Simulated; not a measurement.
# LuBi2O4Br, r2SCAN +U: a self-consistent calculation at fixed positions

Program: an electronic-structure code (development build), plane waves with its own PAW datasets. The cell matches entry 1526531 of the Crystallography Open Database, at 1.038 times its volume per atom.

## Input

Lengths are in Å, energies in eV and positions fractional. Keys for the starting density, mixing and convergence are left out.

```yaml
crystal:
  lattice:
    - [3.888937, 0.0, 0.0]
    - [0.0, 3.888937, 0.0]
    - [0.0, 0.0, 9.234302]
  atoms:
    - { symbol: Lu, position: [0.0, 0.0, 0.0] }
    - { symbol: Bi, position: [0.5, 0.5, 0.7293] }
    - { symbol: Bi, position: [0.5, 0.5, 0.2707] }
    - { symbol: O, position: [0.5, 0.0, 0.854] }
    - { symbol: O, position: [0.0, 0.5, 0.854] }
    - { symbol: O, position: [0.5, 0.0, 0.146] }
    - { symbol: O, position: [0.0, 0.5, 0.146] }
    - { symbol: Br, position: [0.0, 0.0, 0.5] }
kpoints:
  mp_grid: { grid: [5, 5, 2], shift: [0.0, 0.0, 0.0] }
magnetization:
  spin_polarized: false
scf:
  occupations: { method: gaussian, width: 0.1074 }
  lower_state_search: "off"
hamiltonian:
  pseudopotentials: { kind: paw }
  xc: r2scan
  hubbard:
    projectors: all-electron-ortho-atomic
    sites: [{ species: Lu, l: f, u_eff: 3.29 }]
basis:
  ecutwfc: 500
```

## Result

- Free energy: -44639.7143 eV per cell, -5579.9643 eV per atom (its zero depends on the PAW datasets)
- Energy extrapolated to zero smearing: -44639.7143 eV per cell
- Valence electrons: 86
- k-points at the start of the run: 12
- Spin: not polarised

Electrons near each atom are the smooth valence density's integral over a sphere (radii in Å: Lu 1.40, Bi 1.40, O 0.95, Br 1.40). The spheres may overlap, only waves up to 11 Å⁻¹ are summed, and the values aren't ionic charges.

| Atom | Electrons |
|---|---|
| Lu 1 | 22.86 |
| Bi 2 | 12.67 |
| Bi 3 | 12.67 |
| O 4 | 5.71 |
| O 5 | 5.71 |
| O 6 | 5.71 |
| O 7 | 5.71 |
| Br 8 | 6.11 |

Eigenvalues of the Hubbard occupation matrices (for one spin):

- Lu 1 4f: 1.00 1.00 1.00 1.00 1.00 1.00 1.00

Long-wave Fourier components of the smooth valence density, as its integral over the cell times exp(-iG·r), in electrons:

| h k l | d, Å | Re | Im |
|---|---|---|---|
| 0 0 1 | 9.234 | 28.0 | 0.00 |
| 0 0 2 | 4.617 | -1.09 | 0.00 |
| 0 1 0 | 3.889 | 4.21 | 0.00 |
| 1 0 0 | 3.889 | 4.21 | 0.00 |
| 0 1 1 | 3.584 | 17.5 | 0.00 |
| 0 1 -1 | 3.584 | 17.5 | 0.00 |
| 1 0 1 | 3.584 | 17.5 | 0.00 |
| 1 0 -1 | 3.584 | 17.5 | 0.00 |
| 0 0 3 | 3.078 | 3.50 | 0.00 |
| 0 1 2 | 2.974 | 35.0 | 0.00 |
| 0 1 -2 | 2.974 | 35.0 | 0.00 |
| 1 0 2 | 2.974 | 35.0 | 0.00 |
| 1 0 -2 | 2.974 | 35.0 | 0.00 |
| 1 1 0 | 2.750 | 15.8 | 0.00 |

This state isn't known to be the ground state.
